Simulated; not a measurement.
# BiN2Eu2, r2SCAN +U: a self-consistent calculation at fixed positions

Program: an electronic-structure code (development build), plane waves with its own PAW datasets. The cell is a known structure type with other elements put in, at an estimated volume. It was generated, and needn't be a real material.

## Input

Lengths are in Å, energies in eV and positions fractional. Keys for the starting density, mixing and convergence are left out.

```yaml
crystal:
  lattice:
    - [0.0, 4.17014349, 0.0]
    - [4.17014349, 0.0, 0.0]
    - [2.08507124, 2.08507124, -6.96899999]
  atoms:
    - { symbol: Bi, position: [0.0, 0.0, 0.0] }
    - { symbol: "N", position: [0.25, 0.75, 0.5] }
    - { symbol: "N", position: [0.75, 0.25, 0.5] }
    - { symbol: Eu, position: [0.344, 0.344, 0.312] }
    - { symbol: Eu, position: [0.656, 0.656, 0.688] }
kpoints:
  mp_grid: { grid: [5, 5, 3], shift: [0.5, 0.5, 0.5] }
magnetization:
  spin_polarized: true
scf:
  occupations: { method: fermi_dirac }
hamiltonian:
  pseudopotentials: { kind: paw }
  xc: r2scan
  hubbard:
    projectors: all-electron-ortho-atomic
    sites: [{ species: Eu, l: f, u_eff: 4.76 }]
basis:
  ecutwfc: 500
```

## Result

- Free energy: -30741.0724 eV per cell, -6148.2145 eV per atom (its zero depends on the PAW datasets)
- Energy extrapolated to zero smearing: -30741.0220 eV per cell
- Valence electrons: 59
- k-points at the start of the run: 24
- Spin: collinear
- Total spin moment of the cell: about 10.5 μB

Electrons near each atom are the smooth valence density's integral over a sphere (radii in Å: Bi 1.40, N 1.02, Eu 1.40). The spheres may overlap, only waves up to 11 Å⁻¹ are summed, and the values aren't ionic charges. The spin moments are the program's own, from other spheres that don't overlap.

| Atom | Electrons | Spin moment, μB |
|---|---|---|
| Bi 1 | 12.78 | -0.30 |
| N 2 | 4.57 | -1.24 |
| N 3 | 4.57 | -1.24 |
| Eu 4 | 14.86 | 6.52 |
| Eu 5 | 14.86 | 6.52 |

Long-wave Fourier components of the smooth valence density, as its integral over the cell times exp(-iG·r), in electrons:

| h k l | d, Å | Re | Im |
|---|---|---|---|
| 0 0 1 | 6.969 | -7.85 | 0.00 |
| 0 1 0 | 3.995 | -3.11 | 0.00 |
| 1 0 0 | 3.995 | -3.11 | 0.00 |
| 0 1 1 | 3.995 | -3.11 | 0.00 |
| 1 0 1 | 3.995 | -3.11 | 0.00 |
| 0 0 2 | 3.485 | 1.11 | 0.00 |
| 0 1 2 | 3.103 | 27.8 | 0.00 |
| 0 1 -1 | 3.103 | 27.8 | 0.00 |
| 1 0 2 | 3.103 | 27.8 | 0.00 |
| 1 0 -1 | 3.103 | 27.8 | 0.00 |
| 1 -1 0 | 2.949 | 20.2 | 0.00 |
| 1 1 1 | 2.949 | 20.2 | 0.00 |
| 1 1 2 | 2.716 | 6.46 | 0.00 |
| 1 -1 1 | 2.716 | 6.46 | 0.00 |

This state isn't known to be the ground state.
